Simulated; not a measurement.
# Sn2Ca6H4, r2SCAN: a self-consistent calculation at fixed positions

Program: an electronic-structure code (development build), plane waves with its own PAW datasets. The cell is a slab in vacuum. It was generated, and needn't be a real material.

## Input

Lengths are in Å, energies in eV and positions fractional. Keys for the starting density, mixing and convergence are left out.

```yaml
crystal:
  lattice:
    - [4.94181, 0.0, 0.0]
    - [0.107708, 7.31295, 0.0]
    - [0.0, 0.0, 22.69951256]
  atoms:
    - { symbol: Sn, position: [0.734847, 0.603158, 0.43645233] }
    - { symbol: Sn, position: [0.320939, 0.074943, 0.55040619] }
    - { symbol: Ca, position: [0.817805, 0.830609, 0.62554262] }
    - { symbol: Ca, position: [0.249371, 0.85316, 0.37445738] }
    - { symbol: Ca, position: [0.801897, 0.315317, 0.59377957] }
    - { symbol: Ca, position: [0.303811, 0.359906, 0.40609104] }
    - { symbol: Ca, position: [0.326101, 0.644294, 0.52865041] }
    - { symbol: Ca, position: [0.806456, 0.068648, 0.46575769] }
    - { symbol: H, position: [0.988165, 0.080499, 0.39375148] }
    - { symbol: H, position: [0.591429, 0.545747, 0.60604245] }
    - { symbol: H, position: [0.07388, 0.575964, 0.60519899] }
    - { symbol: H, position: [0.456135, 0.108329, 0.3879551] }
kpoints:
  mp_grid: { grid: [4, 3, 1], shift: [0.0, 0.0, 0.0] }
magnetization:
  spin_polarized: false
scf:
  occupations: { method: fermi_dirac, width: 0.0169 }
  lower_state_search: "off"
hamiltonian:
  pseudopotentials: { kind: paw }
  xc: r2scan
efield:
  axis: 3
  dipole_correction: true
  amplitude: -0.157
basis:
  ecutwfc: 500
```

## Result

- Free energy: -23075.0390 eV per cell, -1922.9199 eV per atom (its zero depends on the PAW datasets)
- Energy extrapolated to zero smearing: -23075.0390 eV per cell
- Valence electrons: 92
- k-points at the start of the run: 7
- Spin: not polarised

Electrons near each atom are the smooth valence density's integral over a sphere (radii in Å: Sn 1.40, Ca 1.40, H 0.66). The spheres may overlap, only waves up to 11 Å⁻¹ are summed, and the values aren't ionic charges.

| Atom | Electrons |
|---|---|
| Sn 1 | 12.37 |
| Sn 2 | 12.35 |
| Ca 3 | 8.32 |
| Ca 4 | 8.39 |
| Ca 5 | 8.43 |
| Ca 6 | 8.45 |
| Ca 7 | 8.45 |
| Ca 8 | 8.51 |
| H 9 | 0.71 |
| H 10 | 0.69 |
| H 11 | 0.66 |
| H 12 | 0.69 |

Long-wave Fourier components of the smooth valence density, as its integral over the cell times exp(-iG·r), in electrons:

| h k l | d, Å | Re | Im |
|---|---|---|---|
| 0 0 1 | 22.700 | -78.8 | -1.41 |
| 0 0 2 | 11.350 | 45.9 | 2.30 |
| 0 0 3 | 7.566 | -9.06 | -2.23 |
| 0 1 0 | 7.313 | 3.89 | 4.47 |
| 0 1 1 | 6.961 | -0.97 | 0.53 |
| 0 1 -1 | 6.961 | -4.67 | -5.57 |
| 0 1 2 | 6.147 | -2.82 | -7.52 |
| 0 1 -2 | 6.147 | 4.21 | 4.30 |
| 0 0 4 | 5.675 | -16.9 | 1.16 |
| 0 1 3 | 5.258 | 4.97 | 12.5 |
| 0 1 -3 | 5.258 | -4.54 | -4.13 |
| 1 0 0 | 4.941 | -3.77 | 0.72 |
| 1 0 1 | 4.828 | -3.25 | 2.05 |
| 1 0 -1 | 4.828 | 11.8 | -3.04 |

This state isn't known to be the ground state.
